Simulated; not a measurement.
# Te4Th2I4, revPBE: a self-consistent calculation at fixed positions

Program: an electronic-structure code (development build), plane waves with its own PAW datasets. The cell is a crystal's, with a point defect. It was generated, and needn't be a real material.

## Input

Lengths are in Å, energies in eV and positions fractional. Keys for the starting density, mixing and convergence are left out.

```yaml
crystal:
  lattice:
    - [7.770495, -0.012955, 0.04966]
    - [3.897399, -7.317637, 0.02357]
    - [2.80341, -0.006017, -7.358164]
  atoms:
    - { symbol: Te, position: [0.119282, 0.97533, 0.664158] }
    - { symbol: Te, position: [0.866739, 0.003043, 0.331193] }
    - { symbol: Te, position: [0.164758, 0.6876, 0.986202] }
    - { symbol: Th, position: [0.868164, 0.27794, 0.971479] }
    - { symbol: Th, position: [0.625783, 0.024523, 0.117123] }
    - { symbol: Te, position: [0.346482, 0.953563, 0.87712] }
    - { symbol: I, position: [0.421011, 0.595519, 0.249589] }
    - { symbol: I, position: [0.929222, 0.624558, 0.775173] }
    - { symbol: I, position: [0.531728, 0.416536, 0.784299] }
    - { symbol: I, position: [0.016365, 0.39401, 0.263685] }
kpoints:
  mp_grid: { grid: [3, 3, 3], shift: [0.0, 0.5, 0.0] }
magnetization:
  spin_polarized: false
scf:
  occupations: { method: fermi_dirac }
  lower_state_search: "off"
hamiltonian:
  pseudopotentials: { kind: paw }
  xc: revpbe
basis:
  ecutwfc: 420
```

## Result

- Free energy: -84518.4119 eV per cell, -8451.8412 eV per atom (its zero depends on the PAW datasets)
- Energy extrapolated to zero smearing: -84518.2577 eV per cell
- Valence electrons: 156
- k-points at the start of the run: 14
- Spin: not polarised

Electrons near each atom are the smooth valence density's integral over a sphere (radii in Å: Te 1.40, Th 1.40, I 1.40). The spheres may overlap, only waves up to 11 Å⁻¹ are summed, and the values aren't ionic charges.

| Atom | Electrons |
|---|---|
| Te 1 | 14.05 |
| Te 2 | 14.15 |
| Te 3 | 13.95 |
| Th 4 | 8.53 |
| Th 5 | 8.51 |
| Te 6 | 14.10 |
| I 7 | 15.07 |
| I 8 | 15.10 |
| I 9 | 15.14 |
| I 10 | 15.06 |

Long-wave Fourier components of the smooth valence density, as its integral over the cell times exp(-iG·r), in electrons:

| h k l | d, Å | Re | Im |
|---|---|---|---|
| 0 0 1 | 7.376 | 31.1 | 5.80 |
| 0 1 0 | 7.311 | -4.31 | 10.7 |
| 1 1 0 | 6.524 | 28.0 | 0.55 |
| 1 0 0 | 6.508 | 19.3 | -8.70 |
| 1 1 1 | 5.890 | 8.77 | 2.46 |
| 1 0 1 | 5.877 | 1.95 | -9.31 |
| 0 1 1 | 5.194 | -16.4 | 9.58 |
| 0 1 -1 | 5.191 | 0.90 | 2.52 |
| 1 1 -1 | 4.267 | -10.4 | 1.03 |
| 1 0 -1 | 4.263 | -17.6 | -5.38 |
| 1 2 0 | 4.056 | -8.77 | -3.57 |
| 1 -1 0 | 4.044 | -13.7 | -2.38 |
| 1 2 1 | 3.889 | 33.9 | -6.22 |
| 1 -1 1 | 3.878 | 29.9 | -2.32 |

This state isn't known to be the ground state.
